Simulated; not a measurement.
# Cu4Nd3Mg2, a composed functional: a self-consistent calculation at fixed positions

Program: an electronic-structure code (development build), plane waves with its own PAW datasets. The cell is a crystal's, with a point defect. It was generated, and needn't be a real material.

## Input

Lengths are in Å, energies in eV and positions fractional. Keys for the starting density, mixing and convergence are left out.

```yaml
crystal:
  lattice:
    - [7.862551, 0.006988, -0.079429]
    - [0.006988, 7.806902, 0.058029]
    - [-0.039193, 0.028633, 3.94476]
  atoms:
    - { symbol: Cu, position: [0.412956, 0.914262, 0.040483] }
    - { symbol: Cu, position: [0.080423, 0.395991, 0.064897] }
    - { symbol: Cu, position: [0.636521, 0.112781, 0.070243] }
    - { symbol: Cu, position: [0.880011, 0.60706, 0.00054] }
    - { symbol: Nd, position: [0.162883, 0.682091, 0.469065] }
    - { symbol: Nd, position: [0.298796, 0.227952, 0.479411] }
    - { symbol: Nd, position: [0.712061, 0.838107, 0.487096] }
    - { symbol: Mg, position: [1.0e-05, 0.982036, 0.091888] }
    - { symbol: Mg, position: [0.49482, 0.519797, 0.07816] }
kpoints:
  mp_grid: { grid: [3, 3, 5], shift: [0.5, 0.0, 0.0] }
magnetization:
  spin_polarized: false
scf:
  occupations: { method: fermi_dirac }
  lower_state_search: "off"
hamiltonian:
  pseudopotentials: { kind: paw }
  xc: { exchange: rpbe, correlation: lda }
basis:
  ecutwfc: 420
```

## Result

- Free energy: -52751.2917 eV per cell, -5861.2546 eV per atom (its zero depends on the PAW datasets)
- Energy extrapolated to zero smearing: -52750.5016 eV per cell
- Valence electrons: 138
- k-points at the start of the run: 23
- Spin: not polarised

Electrons near each atom are the smooth valence density's integral over a sphere (radii in Å: Cu 1.40, Nd 1.40, Mg 1.40). The spheres may overlap, only waves up to 11 Å⁻¹ are summed, and the values aren't ionic charges.

| Atom | Electrons |
|---|---|
| Cu 1 | 18.42 |
| Cu 2 | 18.52 |
| Cu 3 | 18.39 |
| Cu 4 | 18.49 |
| Nd 5 | 11.58 |
| Nd 6 | 11.57 |
| Nd 7 | 11.60 |
| Mg 8 | 8.94 |
| Mg 9 | 8.83 |

Long-wave Fourier components of the smooth valence density, as its integral over the cell times exp(-iG·r), in electrons:

| h k l | d, Å | Re | Im |
|---|---|---|---|
| 1 0 0 | 7.861 | 1.57 | -2.57 |
| 0 1 0 | 7.806 | 3.83 | 9.41 |
| 1 1 0 | 5.545 | -40.2 | 12.3 |
| 1 -1 0 | 5.534 | -20.2 | 3.32 |
| 0 0 1 | 3.944 | 49.2 | -29.2 |
| 2 0 0 | 3.931 | 11.7 | -5.25 |
| 0 2 0 | 3.903 | 15.5 | -3.02 |
| 1 0 -1 | 3.554 | 3.37 | 11.4 |
| 0 1 1 | 3.541 | -6.35 | -8.71 |
| 2 1 0 | 3.514 | -26.9 | -0.65 |
| 2 -1 0 | 3.508 | 15.2 | -0.23 |
| 0 1 -1 | 3.499 | 2.03 | -0.82 |
| 1 2 0 | 3.499 | 21.1 | 6.19 |
| 1 0 1 | 3.497 | -0.20 | 13.9 |

This state isn't known to be the ground state.
